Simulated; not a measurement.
# Au2Si2Ce, PBE: a self-consistent calculation at fixed positions

Program: an electronic-structure code (development build), plane waves with its own PAW datasets. The cell is strained, with displaced atoms. It was generated, and needn't be a real material.

## Input

Lengths are in Å, energies in eV and positions fractional. Keys for the starting density, mixing and convergence are left out.

```yaml
crystal:
  lattice:
    - [0.006465, 4.222571, 0.001158]
    - [4.460281, 0.006465, -0.085167]
    - [2.334172, 2.113148, -5.059503]
  atoms:
    - { symbol: Au, position: [0.762833, 0.233927, 0.491549] }
    - { symbol: Au, position: [0.212856, 0.791096, 0.489932] }
    - { symbol: Si, position: [0.384412, 0.41001, 0.207442] }
    - { symbol: Si, position: [0.620266, 0.633535, 0.791447] }
    - { symbol: Ce, position: [0.98001, 0.980415, 0.016012] }
kpoints:
  mp_grid: { grid: [5, 5, 4], shift: [0.0, 0.0, 0.5] }
magnetization:
  spin_polarized: false
scf:
  occupations: { method: fermi_dirac }
  lower_state_search: "off"
hamiltonian:
  pseudopotentials: { kind: paw }
  xc: pbe
basis:
  ecutwfc: 420
```

## Result

- Free energy: -34148.0496 eV per cell, -6829.6099 eV per atom (its zero depends on the PAW datasets)
- Energy extrapolated to zero smearing: -34147.9420 eV per cell
- Valence electrons: 58
- k-points at the start of the run: 50
- Spin: not polarised

Electrons near each atom are the smooth valence density's integral over a sphere (radii in Å: Au 1.40, Si 1.40, Ce 1.40). The spheres may overlap, only waves up to 11 Å⁻¹ are summed, and the values aren't ionic charges.

| Atom | Electrons |
|---|---|
| Au 1 | 18.05 |
| Au 2 | 18.05 |
| Si 3 | 3.78 |
| Si 4 | 3.78 |
| Ce 5 | 9.32 |

Long-wave Fourier components of the smooth valence density, as the integral over the cell of the density times exp(-iG·r), in electrons:

| h k l | d, Å | Re | Im |
|---|---|---|---|
| 0 0 1 | 5.015 | -21.9 | -2.67 |
| 0 1 1 | 4.134 | -1.47 | 0.73 |
| 0 1 0 | 4.016 | 8.77 | 0.88 |
| 1 0 0 | 3.893 | 8.05 | 1.21 |
| 1 0 1 | 3.891 | -1.20 | -0.42 |
| 1 1 1 | 3.070 | -17.0 | -0.99 |
| 1 -1 0 | 3.061 | -15.3 | -3.20 |
| 0 1 2 | 2.726 | 7.81 | -0.22 |
| 1 1 2 | 2.650 | 24.7 | 2.45 |
| 1 -1 -1 | 2.645 | 23.3 | 2.30 |
| 0 1 -1 | 2.626 | 0.14 | 1.25 |
| 1 0 -1 | 2.622 | 0.81 | 0.74 |
| 1 0 2 | 2.620 | 7.10 | 0.39 |
| 1 1 0 | 2.588 | 23.6 | 0.77 |

This state isn't known to be the ground state. Spin polarisation was switched off, and a magnetic state may lie much lower.
